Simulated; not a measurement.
# F6SiBa, PBE: a self-consistent calculation at fixed positions

Program: an electronic-structure code (development build), plane waves with its own PAW datasets. The cell is strained, with displaced atoms. It was generated, and needn't be a real material.

## Input

Lengths are in Å, energies in eV and positions fractional. Keys for the starting density, mixing and convergence are left out.

```yaml
crystal:
  lattice:
    - [3.398375, 2.070618, 2.47955]
    - [-3.477982, 2.196968, 2.489786]
    - [0.069619, -4.087429, 2.324786]
  atoms:
    - { symbol: F, position: [0.270095, 0.946154, 0.250616] }
    - { symbol: F, position: [0.240155, 0.243768, 0.930697] }
    - { symbol: F, position: [0.941503, 0.249135, 0.246425] }
    - { symbol: F, position: [0.751612, 0.071617, 0.745671] }
    - { symbol: F, position: [0.08265, 0.737152, 0.729589] }
    - { symbol: F, position: [0.764587, 0.756397, 0.086339] }
    - { symbol: Si, position: [0.976997, 0.985632, 0.999634] }
    - { symbol: Ba, position: [0.495486, 0.461423, 0.496294] }
kpoints:
  mp_grid: { grid: [4, 4, 4], shift: [0.5, 0.0, 0.0] }
magnetization:
  spin_polarized: false
scf:
  occupations: { method: gaussian, width: 0.1277 }
  lower_state_search: "off"
hamiltonian:
  pseudopotentials: { kind: paw }
  xc: pbe
basis:
  ecutwfc: 420
```

## Result

- Free energy: -11445.9940 eV per cell, -1430.7492 eV per atom (its zero depends on the PAW datasets)
- Energy extrapolated to zero smearing: -11445.9940 eV per cell
- Valence electrons: 56
- k-points at the start of the run: 32
- Spin: not polarised

Electrons near each atom are the smooth valence density's integral over a sphere (radii in Å: F 0.96, Si 1.40, Ba 1.40). The spheres may overlap, only waves up to 11 Å⁻¹ are summed, and the values aren't ionic charges.

| Atom | Electrons |
|---|---|
| F 1 | 6.80 |
| F 2 | 6.79 |
| F 3 | 6.87 |
| F 4 | 6.85 |
| F 5 | 6.79 |
| F 6 | 6.86 |
| Si 7 | 8.57 |
| Ba 8 | 7.32 |

Long-wave Fourier components of the smooth valence density, as the integral over the cell of the density times exp(-iG·r), in electrons:

| h k l | d, Å | Re | Im |
|---|---|---|---|
| 0 1 0 | 4.742 | 8.00 | -2.00 |
| 1 0 0 | 4.649 | 7.74 | -0.84 |
| 0 0 1 | 4.614 | 6.41 | -0.77 |
| 0 1 -1 | 3.605 | 7.77 | 0.75 |
| 1 0 -1 | 3.492 | 7.06 | -0.13 |
| 1 -1 0 | 3.437 | 6.58 | -0.33 |
| 1 1 0 | 3.214 | 1.63 | 0.83 |
| 1 0 1 | 3.094 | 3.67 | 0.52 |
| 0 1 1 | 3.073 | 3.09 | -0.83 |
| 1 1 -1 | 2.911 | 7.17 | -3.34 |
| 1 -1 1 | 2.791 | 6.97 | -0.37 |
| 1 -1 -1 | 2.723 | 7.81 | 2.60 |
| 1 1 1 | 2.429 | -27.7 | 0.66 |
| 0 2 0 | 2.371 | -10.1 | -0.55 |

This state isn't known to be the ground state.
